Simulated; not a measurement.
# Na2Fe2F6, PBE: a self-consistent calculation at fixed positions

Program: an electronic-structure code (development build), plane waves with its own PAW datasets. The cell is a slab in vacuum. It was generated, and needn't be a real material.

## Input

Lengths are in Å, energies in eV and positions fractional. Keys for the starting density, mixing and convergence are left out.

```yaml
crystal:
  lattice:
    - [7.322634, 0.0, 0.0]
    - [0.003394, -5.241976, 0.0]
    - [0.0, 0.0, 11.990841]
  atoms:
    - { symbol: Na, position: [0.711822, 0.621052, 0.11913] }
    - { symbol: Na, position: [0.277215, 0.522494, 0.019637] }
    - { symbol: Fe, position: [0.997334, 0.144652, 0.211187] }
    - { symbol: Fe, position: [0.487154, 0.177275, 0.195014] }
    - { symbol: F, position: [0.779732, 0.007752, 0.230502] }
    - { symbol: F, position: [0.243009, 0.286309, 0.173186] }
    - { symbol: F, position: [0.052979, 0.863367, 0.134108] }
    - { symbol: F, position: [0.547466, 0.30562, 0.038131] }
    - { symbol: F, position: [0.915784, 0.266542, 0.067199] }
    - { symbol: F, position: [0.435163, 0.77009, 0.12408] }
kpoints:
  mp_grid: { grid: [3, 4, 1], shift: [0.5, 0.5, 0.0] }
magnetization:
  spin_polarized: false
scf:
  occupations: { method: fermi_dirac }
  lower_state_search: "off"
hamiltonian:
  pseudopotentials: { kind: paw }
  xc: pbe
basis:
  ecutwfc: 420
```

## Result

- Free energy: -16781.3086 eV per cell, -1678.1309 eV per atom (its zero depends on the PAW datasets)
- Energy extrapolated to zero smearing: -16781.0841 eV per cell
- Valence electrons: 92
- k-points at the start of the run: 6
- Spin: not polarised

Electrons near each atom are the smooth valence density's integral over a sphere (radii in Å: Na 1.40, Fe 1.40, F 0.96). The spheres may overlap, only waves up to 11 Å⁻¹ are summed, and the values aren't ionic charges.

| Atom | Electrons |
|---|---|
| Na 1 | 8.33 |
| Na 2 | 8.32 |
| Fe 3 | 16.41 |
| Fe 4 | 15.24 |
| F 5 | 6.72 |
| F 6 | 6.71 |
| F 7 | 6.69 |
| F 8 | 6.65 |
| F 9 | 6.64 |
| F 10 | 6.66 |

Long-wave Fourier components of the smooth valence density, as its integral over the cell times exp(-iG·r), in electrons:

| h k l | d, Å | Re | Im |
|---|---|---|---|
| 0 0 1 | 11.991 | 50.9 | -64.3 |
| 1 0 0 | 7.323 | -2.36 | -0.54 |
| 1 0 1 | 6.250 | -2.74 | -4.70 |
| 1 0 -1 | 6.250 | -7.38 | -1.41 |
| 0 0 2 | 5.995 | -15.7 | -54.7 |
| 0 1 0 | 5.242 | 8.61 | -24.9 |
| 0 1 1 | 4.803 | -26.5 | -25.8 |
| 0 1 -1 | 4.803 | 13.1 | 8.20 |
| 1 0 2 | 4.639 | -7.07 | -1.94 |
| 1 0 -2 | 4.639 | -6.47 | -6.87 |
| 1 1 0 | 4.264 | 9.18 | 5.36 |
| 1 -1 0 | 4.261 | 12.1 | 8.00 |
| 1 1 1 | 4.017 | 8.76 | -0.51 |
| 1 1 -1 | 4.017 | 6.23 | 4.95 |

This state isn't known to be the ground state.
